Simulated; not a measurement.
# B12, a composed functional: a self-consistent calculation at fixed positions

Program: an electronic-structure code (development build), plane waves with its own PAW datasets. The cell matches entry 9017847 of the Crystallography Open Database, at 0.981 times its volume per atom.

## Input

Lengths are in Å, energies in eV and positions fractional. Keys for the starting density, mixing and convergence are left out.

```yaml
crystal:
  lattice:
    - [2.44322798, 1.41060286, 4.16668762]
    - [-2.44322798, 1.41060286, 4.16668762]
    - [0.0, -2.82119578, 4.16668762]
  atoms:
    - { symbol: B, position: [0.01019, 0.65361, 0.01019] }
    - { symbol: B, position: [0.01019, 0.01019, 0.65361] }
    - { symbol: B, position: [0.65361, 0.01019, 0.01019] }
    - { symbol: B, position: [0.98981, 0.34639, 0.98981] }
    - { symbol: B, position: [0.34639, 0.98981, 0.98981] }
    - { symbol: B, position: [0.98981, 0.98981, 0.34639] }
    - { symbol: B, position: [0.22118, 0.6306, 0.22118] }
    - { symbol: B, position: [0.22118, 0.22118, 0.6306] }
    - { symbol: B, position: [0.6306, 0.22118, 0.22118] }
    - { symbol: B, position: [0.77882, 0.3694, 0.77882] }
    - { symbol: B, position: [0.3694, 0.77882, 0.77882] }
    - { symbol: B, position: [0.77882, 0.77882, 0.3694] }
kpoints:
  mp_grid: { grid: [5, 5, 5], shift: [0.5, 0.5, 0.5] }
magnetization:
  spin_polarized: false
scf:
  occupations: { method: gaussian, width: 0.0174 }
  lower_state_search: "off"
hamiltonian:
  pseudopotentials: { kind: paw }
  xc: { exchange: rpw86, correlation: lyp }
basis:
  ecutwfc: 420
```

## Result

- Free energy: -1900.7374 eV per cell, -158.3948 eV per atom (its zero depends on the PAW datasets)
- Energy extrapolated to zero smearing: -1900.7374 eV per cell
- Valence electrons: 36
- k-points at the start of the run: 19
- Spin: not polarised

Electrons near each atom are the smooth valence density's integral over a sphere (radii in Å: B 1.15). The spheres may overlap, only waves up to 11 Å⁻¹ are summed, and the values aren't ionic charges.

| Atom | Electrons |
|---|---|
| B 1 | 3.74 |
| B 2 | 3.74 |
| B 3 | 3.74 |
| B 4 | 3.74 |
| B 5 | 3.74 |
| B 6 | 3.74 |
| B 7 | 3.47 |
| B 8 | 3.47 |
| B 9 | 3.47 |
| B 10 | 3.47 |
| B 11 | 3.47 |
| B 12 | 3.47 |

Long-wave Fourier components of the smooth valence density, as its integral over the cell times exp(-iG·r), in electrons:

| h k l | d, Å | Re | Im |
|---|---|---|---|
| 1 1 1 | 4.167 | 4.93 | 0.00 |
| 0 0 1 | 4.008 | 4.57 | 0.00 |
| 0 1 0 | 4.008 | 4.57 | 0.00 |
| 1 0 0 | 4.008 | 4.57 | 0.00 |
| 0 1 1 | 3.504 | 0.72 | 0.00 |
| 1 0 1 | 3.504 | 0.72 | 0.00 |
| 1 1 0 | 3.504 | 0.72 | 0.00 |
| 1 1 2 | 2.514 | -4.49 | 0.00 |
| 1 2 1 | 2.514 | -4.49 | 0.00 |
| 2 1 1 | 2.514 | -4.49 | 0.00 |
| 0 1 -1 | 2.443 | -2.07 | 0.00 |
| 1 0 -1 | 2.443 | -2.07 | 0.00 |
| 1 -1 0 | 2.443 | -2.07 | 0.00 |
| 1 2 2 | 2.152 | -1.01 | 0.00 |

This state isn't known to be the ground state.
